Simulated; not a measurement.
# OH2, r2SCAN: a self-consistent calculation at fixed positions

Program: an electronic-structure code (development build), plane waves with its own PAW datasets. The system is an isolated atom, molecule or cluster in a periodic box.

## Input

Lengths are in Å, energies in eV and positions fractional. Keys for the starting density, mixing and convergence are left out.

```yaml
crystal:
  lattice:
    - [12.301947, 0.0, 0.0]
    - [0.0, 12.825597, 0.0]
    - [0.0, 0.0, 12.473824]
  atoms:
    - { symbol: O, position: [0.52764764, 0.488449349, 0.50186339] }
    - { symbol: H, position: [0.492990808, 0.54693308, 0.534156169] }
    - { symbol: H, position: [0.47235236, 0.45306692, 0.465843831] }
kpoints:
  mp_grid: { grid: [1, 1, 1], shift: [0.0, 0.0, 0.0] }
magnetization:
  spin_polarized: false
scf:
  occupations: { method: fixed }
  lower_state_search: "off"
hamiltonian:
  pseudopotentials: { kind: paw }
  xc: r2scan
basis:
  ecutwfc: 500
```

## Result

- Free energy: -600.3486 eV per cell, -200.1162 eV per atom (its zero depends on the PAW datasets)
- Valence electrons: 8
- k-points at the start of the run: 1
- Spin: not polarised

Electrons near each atom are the smooth valence density's integral over a sphere (radii in Å: O 0.95, H 0.66). The spheres may overlap, only waves up to 11 Å⁻¹ are summed, and the values aren't ionic charges.

| Atom | Electrons |
|---|---|
| O 1 | 6.03 |
| H 2 | 1.09 |
| H 3 | 1.15 |

Long-wave Fourier components of the smooth valence density, as its integral over the cell times exp(-iG·r), in electrons:

| h k l | d, Å | Re | Im |
|---|---|---|---|
| 0 1 0 | 12.826 | -7.76 | -0.47 |
| 0 0 1 | 12.474 | -7.78 | 0.08 |
| 1 0 0 | 12.302 | -7.71 | 0.98 |
| 0 1 1 | 8.942 | 7.51 | 0.39 |
| 0 1 -1 | 8.942 | 7.60 | 0.53 |
| 1 1 0 | 8.878 | 7.53 | -0.51 |
| 1 -1 0 | 8.878 | 7.42 | -1.42 |
| 1 0 1 | 8.759 | 7.48 | -1.04 |
| 1 0 -1 | 8.759 | 7.52 | -0.89 |
| 1 1 1 | 7.233 | -7.27 | 0.58 |
| 1 1 -1 | 7.233 | -7.40 | 0.42 |
| 1 -1 1 | 7.233 | -7.25 | 1.45 |
| 1 -1 -1 | 7.233 | -7.20 | 1.32 |
| 0 2 0 | 6.413 | 7.10 | 0.88 |

This state isn't known to be the ground state.
